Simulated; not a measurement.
# F6KNbCs2, a composed functional: a self-consistent calculation at fixed positions

Program: an electronic-structure code (development build), plane waves with its own PAW datasets. The cell is disordered. It was generated, and needn't be a real material.

## Input

Lengths are in Å, energies in eV and positions fractional. Keys for the starting density, mixing and convergence are left out.

```yaml
crystal:
  lattice:
    - [5.176655, 0.840516, 0.318113]
    - [0.122819, 6.606937, -0.33207]
    - [-0.084592, -0.412378, 6.2009]
  atoms:
    - { symbol: F, position: [0.716132, 0.973129, 0.032519] }
    - { symbol: F, position: [0.799879, 0.807138, 0.805967] }
    - { symbol: F, position: [0.329474, 0.208951, 0.036807] }
    - { symbol: F, position: [0.215786, 0.407192, 0.315643] }
    - { symbol: F, position: [0.010743, 0.304445, 0.157919] }
    - { symbol: F, position: [0.500815, 0.206451, 0.796332] }
    - { symbol: K, position: [0.277715, 0.847228, 0.804584] }
    - { symbol: Nb, position: [0.025882, 0.990212, 0.290544] }
    - { symbol: Cs, position: [0.985488, 0.37722, 0.722872] }
    - { symbol: Cs, position: [0.604178, 0.642961, 0.268429] }
kpoints:
  mp_grid: { grid: [4, 3, 3], shift: [0.0, 0.0, 0.5] }
magnetization:
  spin_polarized: false
scf:
  occupations: { method: fermi_dirac }
  lower_state_search: "off"
hamiltonian:
  pseudopotentials: { kind: paw }
  xc:
    exchange: { pbe: { weight: 1.0, kappa: 1.096, mu: 0.1146 } }
    correlation: pbe
basis:
  ecutwfc: 420
```

## Result

- Free energy: -21906.8696 eV per cell, -2190.6870 eV per atom (its zero depends on the PAW datasets)
- Energy extrapolated to zero smearing: -21906.6513 eV per cell
- Valence electrons: 82
- k-points at the start of the run: 19
- Spin: not polarised

Electrons near each atom are the smooth valence density's integral over a sphere (radii in Å: F 0.96, K 1.40, Nb 1.40, Cs 1.40). The spheres may overlap, only waves up to 11 Å⁻¹ are summed, and the values aren't ionic charges.

| Atom | Electrons |
|---|---|
| F 1 | 6.61 |
| F 2 | 6.66 |
| F 3 | 6.59 |
| F 4 | 6.66 |
| F 5 | 6.67 |
| F 6 | 6.59 |
| K 7 | 7.87 |
| Nb 8 | 10.94 |
| Cs 9 | 6.72 |
| Cs 10 | 6.70 |

Long-wave Fourier components of the smooth valence density, as its integral over the cell times exp(-iG·r), in electrons:

| h k l | d, Å | Re | Im |
|---|---|---|---|
| 0 1 0 | 6.463 | 10.7 | -8.14 |
| 0 0 1 | 6.162 | 16.1 | -5.19 |
| 1 0 0 | 5.164 | 8.73 | -4.20 |
| 0 1 -1 | 4.768 | 15.8 | -7.37 |
| 1 1 0 | 4.445 | -11.6 | 1.49 |
| 0 1 1 | 4.205 | 3.75 | -1.45 |
| 1 0 1 | 4.076 | -9.95 | -7.60 |
| 1 0 -1 | 3.850 | -0.40 | 13.1 |
| 1 -1 0 | 3.720 | 12.1 | 7.09 |
| 1 1 -1 | 3.668 | -3.33 | 9.81 |
| 1 1 1 | 3.545 | -15.4 | -0.23 |
| 1 -1 1 | 3.358 | 14.3 | -15.5 |
| 0 2 0 | 3.232 | -6.21 | 14.8 |
| 0 0 2 | 3.081 | -21.1 | 7.12 |

This state isn't known to be the ground state.
